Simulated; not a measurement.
# Os, r2SCAN0: a self-consistent calculation at fixed positions

Program: an electronic-structure code (development build), plane waves with its own PAW datasets. The system is an isolated atom, molecule or cluster in a periodic box.

## Input

Lengths are in Å, energies in eV and positions fractional. Keys for the starting density, mixing and convergence are left out.

```yaml
crystal:
  lattice:
    - [8.674934, 0.0, 0.0]
    - [0.0, 8.674934, 0.0]
    - [0.0, 0.0, 8.674934]
  atoms:
    - { symbol: Os, position: [0.5, 0.5, 0.5], spin: 4.0 }
kpoints:
  mp_grid: { grid: [1, 1, 1], shift: [0, 0, 0] }
magnetization:
  spin_polarized: true
scf:
  occupations: { method: fermi_dirac }
hamiltonian:
  pseudopotentials: { kind: paw }
  xc: r2scan0
basis:
  ecutwfc: 500
```

## Result

- Free energy: -11386.3980 eV per cell, -11386.3980 eV per atom (its zero depends on the PAW datasets)
- Energy extrapolated to zero smearing: -11386.3980 eV per cell
- Valence electrons: 16
- k-points at the start of the run: 1
- Spin: collinear
- Total spin moment of the cell: about 4.0 μB

Electrons near each atom are the smooth valence density's integral over a sphere (radii in Å: Os 1.40). The spheres may overlap, only waves up to 11 Å⁻¹ are summed, and the values aren't ionic charges. The spin moments are the program's own, from other spheres that don't overlap.

| Atom | Electrons | Spin moment, μB |
|---|---|---|
| Os 1 | 14.05 | 4.00 |

Long-wave Fourier components of the smooth valence density, as its integral over the cell times exp(-iG·r), in electrons:

| h k l | d, Å | Re | Im |
|---|---|---|---|
| 0 0 1 | 8.675 | -14.7 | 0.00 |
| 0 1 0 | 8.675 | -14.8 | 0.00 |
| 1 0 0 | 8.675 | -14.7 | 0.00 |
| 0 1 1 | 6.134 | 13.7 | 0.00 |
| 0 1 -1 | 6.134 | 13.7 | 0.00 |
| 1 0 1 | 6.134 | 13.6 | 0.00 |
| 1 0 -1 | 6.134 | 13.6 | 0.00 |
| 1 1 0 | 6.134 | 13.7 | 0.00 |
| 1 -1 0 | 6.134 | 13.7 | 0.00 |
| 1 1 1 | 5.008 | -12.7 | 0.00 |
| 1 1 -1 | 5.008 | -12.7 | 0.00 |
| 1 -1 1 | 5.008 | -12.7 | 0.00 |
| 1 -1 -1 | 5.008 | -12.7 | 0.00 |
| 0 0 2 | 4.338 | 11.7 | 0.00 |

This state isn't known to be the ground state.
